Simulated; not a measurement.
# Y2P2, a composed functional: a self-consistent calculation at fixed positions

Program: an electronic-structure code (development build), plane waves with its own PAW datasets. The cell is strained, with displaced atoms. It was generated, and needn't be a real material.

## Input

Lengths are in Å, energies in eV and positions fractional. Keys for the starting density, mixing and convergence are left out.

```yaml
crystal:
  lattice:
    - [-2.912252, -0.064708, 2.924698]
    - [2.947295, 0.08064, 2.959742]
    - [0.145348, 5.851439, 0.015932]
  atoms:
    - { symbol: "Y", position: [0.011474, 0.995951, 0.513141] }
    - { symbol: "Y", position: [0.470691, 0.574252, 0.043901] }
    - { symbol: P, position: [0.021653, 0.947183, 0.993088] }
    - { symbol: P, position: [0.521191, 0.492813, 0.460042] }
kpoints:
  mp_grid: { grid: [3, 3, 2], shift: [0, 0, 0] }
magnetization:
  spin_polarized: false
scf:
  occupations: { method: gaussian, width: 0.0405 }
hamiltonian:
  pseudopotentials: { kind: paw }
  xc:
    exchange: pbe
    correlation: pbe
    exx: { coeff: 0.37, omega: 0.204 }
basis:
  ecutwfc: 420
```

## Result

The hybrid ran on the mesh above. Its free energy and density were then corrected to a 4×4×3 mesh, by adding the change that a PBE run showed between the two meshes.

- Free energy: -9223.3107 eV per cell, -2305.8277 eV per atom (its zero depends on the PAW datasets)
- Valence electrons: 32
- k-points at the start of the run: 10
- Spin: not polarised

Electrons near each atom are the smooth valence density's integral over a sphere (radii in Å: Y 1.40, P 1.39). The spheres may overlap, only waves up to 11 Å⁻¹ are summed, and the values aren't ionic charges.

| Atom | Electrons |
|---|---|
| Y 1 | 8.67 |
| Y 2 | 8.99 |
| P 3 | 4.70 |
| P 4 | 4.67 |

Long-wave Fourier components of the smooth valence density, as its integral over the cell times exp(-iG·r), in electrons:

| h k l | d, Å | Re | Im |
|---|---|---|---|
| 0 0 1 | 5.846 | -0.09 | -2.49 |
| 0 1 0 | 4.175 | 0.50 | 4.32 |
| 1 0 0 | 4.126 | 0.04 | -1.82 |
| 0 1 1 | 3.462 | -5.77 | 6.17 |
| 1 0 -1 | 3.422 | -6.65 | -4.13 |
| 0 1 -1 | 3.337 | -7.02 | 0.67 |
| 1 0 1 | 3.322 | -6.92 | 1.50 |
| 1 1 0 | 2.942 | 13.5 | -1.46 |
| 1 -1 0 | 2.927 | 12.2 | 1.39 |
| 0 0 2 | 2.923 | 12.5 | -2.39 |
| 1 -1 -1 | 2.671 | -1.87 | 3.57 |
| 1 1 1 | 2.633 | -0.59 | -1.72 |
| 1 1 -1 | 2.623 | 0.13 | 0.47 |
| 1 -1 1 | 2.567 | -0.38 | 1.65 |

This state isn't known to be the ground state.
